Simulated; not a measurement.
# Pb4O2F2Br2Bi, r2SCAN: a self-consistent calculation at fixed positions

Program: an electronic-structure code (development build), plane waves with its own PAW datasets. The cell is a crystal's, with a point defect. It was generated, and needn't be a real material.

## Input

Lengths are in Å, energies in eV and positions fractional. Keys for the starting density, mixing and convergence are left out.

```yaml
crystal:
  lattice:
    - [-6.039581, 0.028858, 0.015302]
    - [0.028858, -6.142889, 0.037412]
    - [-0.031202, 3.030435, 6.643946]
  atoms:
    - { symbol: Pb, position: [0.754447, 0.900979, 0.292971] }
    - { symbol: Pb, position: [0.224649, 0.404366, 0.280551] }
    - { symbol: Pb, position: [0.780409, 0.62195, 0.717269] }
    - { symbol: Pb, position: [0.241057, 0.110726, 0.718597] }
    - { symbol: O, position: [0.998802, 0.246572, 0.522129] }
    - { symbol: O, position: [0.020349, 0.755306, 0.507597] }
    - { symbol: F, position: [0.494932, 0.244094, 0.488973] }
    - { symbol: F, position: [0.523868, 0.770849, 0.501833] }
    - { symbol: Br, position: [0.782664, 0.223336, 0.997352] }
    - { symbol: Br, position: [0.2108, 0.730834, 0.973473] }
    - { symbol: Bi, position: [0.610202, 0.517433, 0.283993] }
kpoints:
  mp_grid: { grid: [3, 3, 3], shift: [0.0, 0.0, 0.0] }
magnetization:
  spin_polarized: false
scf:
  occupations: { method: fermi_dirac }
  lower_state_search: "off"
hamiltonian:
  pseudopotentials: { kind: paw }
  xc: r2scan
total_charge: 1
basis:
  ecutwfc: 500
```

## Result

- Free energy: -68438.3046 eV per cell, -6221.6641 eV per atom (its zero depends on the PAW datasets)
- Energy extrapolated to zero smearing: -68438.1977 eV per cell
- Valence electrons: 110
- k-points at the start of the run: 14
- Spin: not polarised

Electrons near each atom are the smooth valence density's integral over a sphere (radii in Å: Pb 1.40, O 0.95, F 0.96, Br 1.40, Bi 1.40). The spheres may overlap, only waves up to 11 Å⁻¹ are summed, and the values aren't ionic charges.

| Atom | Electrons |
|---|---|
| Pb 1 | 11.94 |
| Pb 2 | 12.00 |
| Pb 3 | 11.75 |
| Pb 4 | 11.72 |
| O 5 | 5.47 |
| O 6 | 5.51 |
| F 7 | 6.66 |
| F 8 | 6.95 |
| Br 9 | 6.25 |
| Br 10 | 6.01 |
| Bi 11 | 13.84 |

Long-wave Fourier components of the smooth valence density, as its integral over the cell times exp(-iG·r), in electrons:

| h k l | d, Å | Re | Im |
|---|---|---|---|
| 0 0 1 | 6.662 | -26.1 | -10.6 |
| 1 0 0 | 6.039 | -3.76 | 7.91 |
| 0 1 0 | 5.604 | -9.97 | 2.00 |
| 0 1 -1 | 5.552 | 0.75 | -13.2 |
| 1 0 1 | 4.486 | 12.3 | 7.87 |
| 1 0 -1 | 4.463 | -2.85 | -12.6 |
| 1 -1 0 | 4.122 | 21.5 | -3.45 |
| 1 -1 1 | 4.109 | 9.63 | -5.63 |
| 1 1 0 | 4.095 | -11.0 | -4.08 |
| 1 1 -1 | 4.066 | -7.39 | 9.60 |
| 0 1 1 | 3.620 | 0.36 | 9.16 |
| 0 1 -2 | 3.578 | 12.0 | 1.87 |
| 0 0 2 | 3.331 | -10.4 | 4.62 |
| 1 -1 -1 | 3.107 | -30.0 | 7.13 |

This state isn't known to be the ground state.
